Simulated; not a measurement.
# NiMn3N, PBE0: a self-consistent calculation at fixed positions

Program: an electronic-structure code (development build), plane waves with its own PAW datasets. The cell is strained, with displaced atoms. It was generated, and needn't be a real material.

## Input

Lengths are in Å, energies in eV and positions fractional. Keys for the starting density, mixing and convergence are left out.

```yaml
crystal:
  lattice:
    - [3.630028, -0.019227, 0.076473]
    - [-0.019227, 3.789913, 0.006103]
    - [0.076473, 0.006103, 3.807727]
  atoms:
    - { symbol: Ni, position: [0.025861, 0.040805, 0.001457], spin: 2.0 }
    - { symbol: Mn, position: [0.022956, 0.502197, 0.508425], spin: -4.5 }
    - { symbol: Mn, position: [0.513173, 0.010303, 0.521846], spin: 4.5 }
    - { symbol: Mn, position: [0.513012, 0.520174, 0.994986], spin: -4.5 }
    - { symbol: "N", position: [0.495538, 0.472974, 0.487158] }
kpoints:
  mp_grid: { grid: [5, 5, 5], shift: [0, 0, 0] }
magnetization:
  spin_polarized: true
scf:
  occupations: { method: fermi_dirac }
hamiltonian:
  pseudopotentials: { kind: paw }
  xc: pbe0
basis:
  ecutwfc: 420
```

## Result

- Free energy: -17915.9162 eV per cell, -3583.1832 eV per atom (its zero depends on the PAW datasets)
- Energy extrapolated to zero smearing: -17915.9097 eV per cell
- Valence electrons: 68
- k-points at the start of the run: 63
- Spin: collinear
- Total spin moment of the cell: about -3.5 μB

Electrons near each atom are the smooth valence density's integral over a sphere (radii in Å: Ni 1.38, Mn 1.40, N 1.02). The spheres may overlap, only waves up to 11 Å⁻¹ are summed, and the values aren't ionic charges. The spin moments are the program's own, from other spheres that don't overlap.

| Atom | Electrons | Spin moment, μB |
|---|---|---|
| Ni 1 | 17.92 | -0.27 |
| Mn 2 | 15.62 | -2.80 |
| Mn 3 | 15.30 | 3.04 |
| Mn 4 | 15.17 | -3.18 |
| N 5 | 5.59 | 0.02 |

Long-wave Fourier components of the smooth valence density, as the integral over the cell of the density times exp(-iG·r), in electrons:

| h k l | d, Å | Re | Im |
|---|---|---|---|
| 0 0 1 | 3.805 | -0.39 | 2.15 |
| 0 1 0 | 3.790 | -0.92 | -3.63 |
| 1 0 0 | 3.628 | -0.63 | -2.30 |
| 0 1 1 | 2.690 | 6.05 | -0.37 |
| 1 0 1 | 2.681 | 6.11 | -1.57 |
| 0 1 -1 | 2.680 | 6.11 | -1.69 |
| 1 -1 0 | 2.634 | 6.28 | 2.61 |
| 1 1 0 | 2.607 | 5.12 | -3.62 |
| 1 0 -1 | 2.573 | 6.13 | 0.34 |
| 1 -1 1 | 2.194 | 33.1 | -1.03 |
| 1 1 1 | 2.183 | 31.7 | -10.8 |
| 1 -1 -1 | 2.139 | 32.6 | 2.10 |
| 1 1 -1 | 2.119 | 31.2 | -7.48 |
| 0 0 2 | 1.903 | 33.1 | -2.09 |

This state isn't known to be the ground state.
